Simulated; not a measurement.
# Sr2F2Bi2Nb4, PBE: a self-consistent calculation at fixed positions

Program: an electronic-structure code (development build), plane waves with its own PAW datasets. The cell is a known structure type with other elements put in, then strained and with its atoms displaced. It was generated, and needn't be a real material.

## Input

Lengths are in Å, energies in eV and positions fractional. Keys for the starting density, mixing and convergence are left out.

```yaml
crystal:
  lattice:
    - [4.031777, -0.03496, -0.042637]
    - [-0.03496, 3.954576, -0.050541]
    - [-0.144396, -0.171162, 13.489035]
  atoms:
    - { symbol: Sr, position: [0.278714, 0.247141, 0.117135] }
    - { symbol: Sr, position: [0.756589, 0.781997, 0.911557] }
    - { symbol: F, position: [0.704619, 0.230203, 0.99342] }
    - { symbol: F, position: [0.258679, 0.765316, 0.987233] }
    - { symbol: Bi, position: [0.189921, 0.260987, 0.620553] }
    - { symbol: Bi, position: [0.771843, 0.727581, 0.378001] }
    - { symbol: Nb, position: [0.283883, 0.261921, 0.391874] }
    - { symbol: Nb, position: [0.75675, 0.78878, 0.62697] }
    - { symbol: Nb, position: [0.245668, 0.256041, 0.80765] }
    - { symbol: Nb, position: [0.804344, 0.730479, 0.187983] }
kpoints:
  mp_grid: { grid: [5, 5, 2], shift: [0.0, 0.5, 0.0] }
magnetization:
  spin_polarized: false
scf:
  occupations: { method: fermi_dirac }
  lower_state_search: "off"
hamiltonian:
  pseudopotentials: { kind: paw }
  xc: pbe
basis:
  ecutwfc: 420
```

## Result

- Free energy: -51698.3693 eV per cell, -5169.8369 eV per atom (its zero depends on the PAW datasets)
- Energy extrapolated to zero smearing: -51698.1569 eV per cell
- Valence electrons: 116
- k-points at the start of the run: 26
- Spin: not polarised

Electrons near each atom are the smooth valence density's integral over a sphere (radii in Å: Sr 1.40, F 0.96, Bi 1.40, Nb 1.40). The spheres may overlap, only waves up to 11 Å⁻¹ are summed, and the values aren't ionic charges.

| Atom | Electrons |
|---|---|
| Sr 1 | 8.30 |
| Sr 2 | 8.44 |
| F 3 | 6.76 |
| F 4 | 6.74 |
| Bi 5 | 13.30 |
| Bi 6 | 13.21 |
| Nb 7 | 11.20 |
| Nb 8 | 11.24 |
| Nb 9 | 11.30 |
| Nb 10 | 11.40 |

Long-wave Fourier components of the smooth valence density, as its integral over the cell times exp(-iG·r), in electrons:

| h k l | d, Å | Re | Im |
|---|---|---|---|
| 0 0 1 | 13.483 | -1.28 | 0.59 |
| 0 0 2 | 6.742 | 4.30 | 0.06 |
| 0 0 3 | 4.495 | 16.0 | 0.95 |
| 1 0 0 | 4.031 | 3.99 | 0.28 |
| 0 1 0 | 3.953 | 0.67 | -0.38 |
| 1 0 -1 | 3.885 | -14.4 | -0.57 |
| 1 0 1 | 3.839 | 6.29 | 2.10 |
| 0 1 -1 | 3.820 | -8.18 | -1.91 |
| 0 1 1 | 3.767 | 13.1 | 5.41 |
| 1 0 -2 | 3.493 | -2.38 | 5.21 |
| 0 1 -2 | 3.449 | 5.47 | 1.78 |
| 1 0 2 | 3.427 | -5.84 | -4.34 |
| 0 1 2 | 3.372 | -0.62 | -1.48 |
| 0 0 4 | 3.371 | -27.9 | 9.20 |

This state isn't known to be the ground state.
